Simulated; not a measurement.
# Nd2Pd2Ge2, BLYP: a self-consistent calculation at fixed positions

Program: an electronic-structure code (development build), plane waves with its own PAW datasets. The cell is a known structure type with other elements put in, at an estimated volume. It was generated, and needn't be a real material.

## Input

Lengths are in Å, energies in eV and positions fractional. Keys for the starting density, mixing and convergence are left out.

```yaml
crystal:
  lattice:
    - [2.10621, 3.648059, 0.0]
    - [-2.10621, 3.648059, 0.0]
    - [0.0, 0.0, 7.66468]
  atoms:
    - { symbol: Nd, position: [0.0, 0.0, 0.5] }
    - { symbol: Nd, position: [0.0, 0.0, 0.0] }
    - { symbol: Pd, position: [0.6667, 0.6666, 0.75] }
    - { symbol: Pd, position: [0.3334, 0.3333, 0.25] }
    - { symbol: Ge, position: [0.3333, 0.3334, 0.75] }
    - { symbol: Ge, position: [0.6666, 0.6667, 0.25] }
kpoints:
  mp_grid: { grid: [5, 5, 3], shift: [0.0, 0.0, 0.0] }
magnetization:
  spin_polarized: false
scf:
  occupations: { method: fermi_dirac }
  lower_state_search: "off"
hamiltonian:
  pseudopotentials: { kind: paw }
  xc: blyp
basis:
  ecutwfc: 420
```

## Result

- Free energy: -37288.8472 eV per cell, -6214.8079 eV per atom (its zero depends on the PAW datasets)
- Energy extrapolated to zero smearing: -37288.3723 eV per cell
- Valence electrons: 92
- k-points at the start of the run: 18
- Spin: not polarised

Electrons near each atom are the smooth valence density's integral over a sphere (radii in Å: Nd 1.40, Pd 1.40, Ge 1.40). The spheres may overlap, only waves up to 11 Å⁻¹ are summed, and the values aren't ionic charges.

| Atom | Electrons |
|---|---|
| Nd 1 | 11.60 |
| Nd 2 | 11.60 |
| Pd 3 | 17.61 |
| Pd 4 | 17.61 |
| Ge 5 | 13.40 |
| Ge 6 | 13.40 |

Long-wave Fourier components of the smooth valence density, as the integral over the cell of the density times exp(-iG·r), in electrons:

| h k l | d, Å | Re | Im |
|---|---|---|---|
| 0 0 2 | 3.832 | -32.3 | 0.00 |
| 1 0 0 | 3.648 | -7.87 | 0.00 |
| 0 1 0 | 3.648 | -7.87 | 0.00 |
| 1 1 0 | 3.648 | -7.86 | 0.00 |
| 1 0 1 | 3.294 | -3.91 | 0.01 |
| 1 0 -1 | 3.294 | 3.91 | -0.01 |
| 0 1 1 | 3.294 | -3.91 | -0.01 |
| 0 1 -1 | 3.294 | 3.91 | 0.01 |
| 1 1 1 | 3.294 | 3.91 | 0.00 |
| 1 1 -1 | 3.294 | -3.91 | 0.00 |
| 0 1 2 | 2.642 | 30.4 | 0.00 |
| 0 1 -2 | 2.642 | 30.4 | 0.00 |
| 1 0 2 | 2.642 | 30.4 | 0.00 |
| 1 0 -2 | 2.642 | 30.4 | 0.00 |

This state isn't known to be the ground state. Spin polarisation was switched off, and a magnetic state may lie much lower.
